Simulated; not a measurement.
# Sn4S3, PBE: a self-consistent calculation at fixed positions

Program: an electronic-structure code (development build), plane waves with its own PAW datasets. The cell is a crystal's, with a point defect. It was generated, and needn't be a real material.

## Input

Lengths are in Å, energies in eV and positions fractional. Keys for the starting density, mixing and convergence are left out.

```yaml
crystal:
  lattice:
    - [4.610589, -0.111075, 0.042756]
    - [-0.26968, 11.65406, -0.016588]
    - [0.036293, -0.0058, 3.982521]
  atoms:
    - { symbol: Sn, position: [0.10879, 0.13256, 0.318791] }
    - { symbol: Sn, position: [0.878504, 0.863583, 0.814223] }
    - { symbol: Sn, position: [0.659234, 0.39431, 0.666752] }
    - { symbol: Sn, position: [0.36798, 0.623062, 0.213532] }
    - { symbol: S, position: [0.485681, 0.826214, 0.201711] }
    - { symbol: S, position: [0.517442, 0.137386, 0.771203] }
    - { symbol: S, position: [0.945548, 0.662832, 0.77247] }
kpoints:
  mp_grid: { grid: [4, 2, 5], shift: [0.5, 0.0, 0.5] }
magnetization:
  spin_polarized: false
scf:
  occupations: { method: fermi_dirac }
  lower_state_search: "off"
hamiltonian:
  pseudopotentials: { kind: paw }
  xc: pbe
total_charge: -1
basis:
  ecutwfc: 420
```

## Result

- Free energy: -26796.6422 eV per cell, -3828.0917 eV per atom (its zero depends on the PAW datasets)
- Energy extrapolated to zero smearing: -26796.5868 eV per cell
- Valence electrons: 75
- k-points at the start of the run: 20
- Spin: not polarised

Electrons near each atom are the smooth valence density's integral over a sphere (radii in Å: Sn 1.40, S 1.32). The spheres may overlap, only waves up to 11 Å⁻¹ are summed, and the values aren't ionic charges.

| Atom | Electrons |
|---|---|
| Sn 1 | 12.04 |
| Sn 2 | 12.31 |
| Sn 3 | 11.99 |
| Sn 4 | 12.18 |
| S 5 | 5.47 |
| S 6 | 5.21 |
| S 7 | 5.38 |

Long-wave Fourier components of the smooth valence density, as its integral over the cell times exp(-iG·r), in electrons:

| h k l | d, Å | Re | Im |
|---|---|---|---|
| 0 1 0 | 11.644 | 1.00 | 6.85 |
| 0 2 0 | 5.822 | -5.36 | -5.46 |
| 1 0 0 | 4.606 | -1.47 | 3.27 |
| 1 -1 0 | 4.354 | 13.3 | -2.73 |
| 1 1 0 | 4.216 | 13.1 | -0.66 |
| 0 0 1 | 3.982 | -0.77 | 2.94 |
| 0 3 0 | 3.881 | -8.43 | -4.49 |
| 0 1 -1 | 3.770 | 1.29 | 12.3 |
| 0 1 1 | 3.765 | 3.68 | 10.3 |
| 1 -2 0 | 3.698 | 23.3 | 2.30 |
| 1 2 0 | 3.532 | -26.7 | -0.41 |
| 0 2 -1 | 3.290 | 21.6 | -0.27 |
| 0 2 1 | 3.283 | -25.4 | 1.83 |
| 1 0 1 | 3.040 | -23.3 | 3.43 |

This state isn't known to be the ground state.
